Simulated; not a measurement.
# CuCaS6, PBE with spin-orbit coupling: a self-consistent calculation at fixed positions

Program: an electronic-structure code (development build), plane waves with its own PAW datasets. The cell is a known structure type with other elements put in, at an estimated volume. It was generated, and needn't be a real material.

## Input

Lengths are in Å, energies in eV and positions fractional. Keys for the starting density, mixing and convergence are left out.

```yaml
crystal:
  lattice:
    - [3.12216562, 5.40774685, 0.0]
    - [-3.12216562, 5.40774685, 0.0]
    - [0.0, -3.60516457, 5.52074441]
  atoms:
    - { symbol: Cu, position: [0.0, 0.0, 0.0], spin: 1, spin_axis: [0.0, -0.54677, 0.83729] }
    - { symbol: Ca, position: [0.5, 0.5, 0.5] }
    - { symbol: S, position: [0.22, 0.63, 0.775] }
    - { symbol: S, position: [0.925, 0.22, 0.775] }
    - { symbol: S, position: [0.63, 0.925, 0.775] }
    - { symbol: S, position: [0.78, 0.37, 0.225] }
    - { symbol: S, position: [0.075, 0.78, 0.225] }
    - { symbol: S, position: [0.37, 0.075, 0.225] }
kpoints:
  mp_grid: { grid: [4, 4, 3], shift: [0.5, 0.5, 0.5] }
magnetization:
  noncollinear: true
  spin_orbit: true
scf:
  occupations: { method: fermi_dirac, width: 0.0151 }
hamiltonian:
  pseudopotentials: { kind: paw_fr }
  xc: pbe
basis:
  ecutwfc: 420
```

## Result

- Free energy: -13851.0454 eV per cell, -1731.3807 eV per atom (its zero depends on the PAW datasets)
- Energy extrapolated to zero smearing: -13851.0416 eV per cell
- Valence electrons: 65
- k-points at the start of the run: 24
- Spin: spinor wavefunctions
- Total spin moment of the cell: about (-0.9, -3.3, 0.0) μB

Electrons near each atom are the smooth valence density's integral over a sphere (radii in Å: Cu 1.40, Ca 1.40, S 1.32). The spheres may overlap, only waves up to 11 Å⁻¹ are summed, and the values aren't ionic charges. The spin moments are the program's own, under a smooth weight round each atom that overlaps its neighbours', so an atom can show some of a neighbour's spin and they needn't add up to the total.

| Atom | Electrons | Spin moment (x, y, z), μB |
|---|---|---|
| Cu 1 | 19.40 | -0.01, -0.04, 0.00 |
| Ca 2 | 8.62 | -0.01, -0.05, 0.00 |
| S 3 | 5.05 | -0.11, -0.37, -0.01 |
| S 4 | 5.06 | -0.10, -0.38, -0.01 |
| S 5 | 5.06 | -0.10, -0.37, 0.00 |
| S 6 | 5.05 | -0.11, -0.37, -0.01 |
| S 7 | 5.06 | -0.10, -0.38, -0.01 |
| S 8 | 5.06 | -0.10, -0.37, 0.00 |

Long-wave Fourier components of the smooth valence density, as its integral over the cell times exp(-iG·r), in electrons:

| h k l | d, Å | Re | Im |
|---|---|---|---|
| 0 0 1 | 5.521 | 13.7 | 0.00 |
| 0 1 0 | 5.141 | 12.7 | 0.00 |
| 1 0 0 | 5.141 | 12.7 | 0.00 |
| 1 1 -1 | 5.141 | 12.7 | 0.00 |
| 0 1 -1 | 4.528 | 25.9 | 0.00 |
| 1 0 -1 | 4.528 | 25.9 | 0.00 |
| 1 1 0 | 4.528 | 25.9 | 0.00 |
| 0 1 1 | 3.288 | 20.1 | 0.00 |
| 1 0 1 | 3.288 | 20.1 | 0.00 |
| 1 1 -2 | 3.288 | 20.1 | 0.00 |
| 1 -1 0 | 3.122 | 12.9 | 0.00 |
| 1 2 -1 | 3.122 | 12.9 | 0.00 |
| 2 1 -1 | 3.122 | 12.9 | 0.00 |
| 0 1 -2 | 2.825 | 7.17 | 0.00 |

This state isn't known to be the ground state.
